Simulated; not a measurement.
# Yb4Cd2Sb4, PBE: a self-consistent calculation at fixed positions

Program: an electronic-structure code (development build), plane waves with its own PAW datasets. The cell matches entry 4109270 of the Crystallography Open Database, at 0.999 times its volume per atom.

## Input

Lengths are in Å, energies in eV and positions fractional. Keys for the starting density, mixing and convergence are left out.

```yaml
crystal:
  lattice:
    - [4.616305, 0.0, 0.0]
    - [2.308153, -8.70505, 0.0]
    - [0.0, 0.0, -7.174745]
  atoms:
    - { symbol: Yb, position: [0.30247, 0.39506, 0.47018] }
    - { symbol: Yb, position: [0.69753, 0.60494, 0.97018] }
    - { symbol: Yb, position: [0.47879, 0.04242, 0.77876] }
    - { symbol: Yb, position: [0.52121, 0.95758, 0.27876] }
    - { symbol: Cd, position: [0.09896, 0.80208, 0.60448] }
    - { symbol: Cd, position: [0.90104, 0.19792, 0.10448] }
    - { symbol: Sb, position: [0.06721, 0.86558, 0.0] }
    - { symbol: Sb, position: [0.93279, 0.13442, 0.5] }
    - { symbol: Sb, position: [0.32152, 0.35696, 0.98907] }
    - { symbol: Sb, position: [0.67848, 0.64304, 0.48907] }
kpoints:
  mp_grid: { grid: [4, 2, 3], shift: [0.5, 0.5, 0.5] }
magnetization:
  spin_polarized: false
scf:
  occupations: { method: fermi_dirac }
  lower_state_search: "off"
hamiltonian:
  pseudopotentials: { kind: paw }
  xc: pbe
basis:
  ecutwfc: 420
```

## Result

- Free energy: -97634.3360 eV per cell, -9763.4336 eV per atom (its zero depends on the PAW datasets)
- Energy extrapolated to zero smearing: -97634.2330 eV per cell
- Valence electrons: 196
- k-points at the start of the run: 8
- Spin: not polarised

Electrons near each atom are the smooth valence density's integral over a sphere (radii in Å: Yb 1.40, Cd 1.40, Sb 1.40). The spheres may overlap, only waves up to 11 Å⁻¹ are summed, and the values aren't ionic charges.

| Atom | Electrons |
|---|---|
| Yb 1 | 21.98 |
| Yb 2 | 21.98 |
| Yb 3 | 22.07 |
| Yb 4 | 22.07 |
| Cd 5 | 18.80 |
| Cd 6 | 18.80 |
| Sb 7 | 13.25 |
| Sb 8 | 13.25 |
| Sb 9 | 13.22 |
| Sb 10 | 13.22 |

Long-wave Fourier components of the smooth valence density, as its integral over the cell times exp(-iG·r), in electrons:

| h k l | d, Å | Re | Im |
|---|---|---|---|
| 0 1 0 | 8.705 | 21.2 | 0.00 |
| 0 1 1 | 5.537 | -12.7 | -3.88 |
| 0 1 -1 | 5.537 | 12.7 | -3.88 |
| 1 0 0 | 4.462 | -14.0 | 0.00 |
| 1 1 0 | 4.462 | -14.0 | 0.00 |
| 0 2 0 | 4.353 | 9.67 | 0.00 |
| 1 0 1 | 3.789 | 10.5 | 19.9 |
| 1 0 -1 | 3.789 | -10.5 | 19.9 |
| 1 1 1 | 3.789 | -10.5 | -19.9 |
| 1 1 -1 | 3.789 | 10.5 | -19.9 |
| 0 2 1 | 3.721 | 12.3 | -11.8 |
| 0 2 -1 | 3.721 | -12.3 | -11.8 |
| 1 2 0 | 3.613 | 14.3 | 0.00 |
| 1 -1 0 | 3.613 | 14.3 | 0.00 |

This state isn't known to be the ground state.
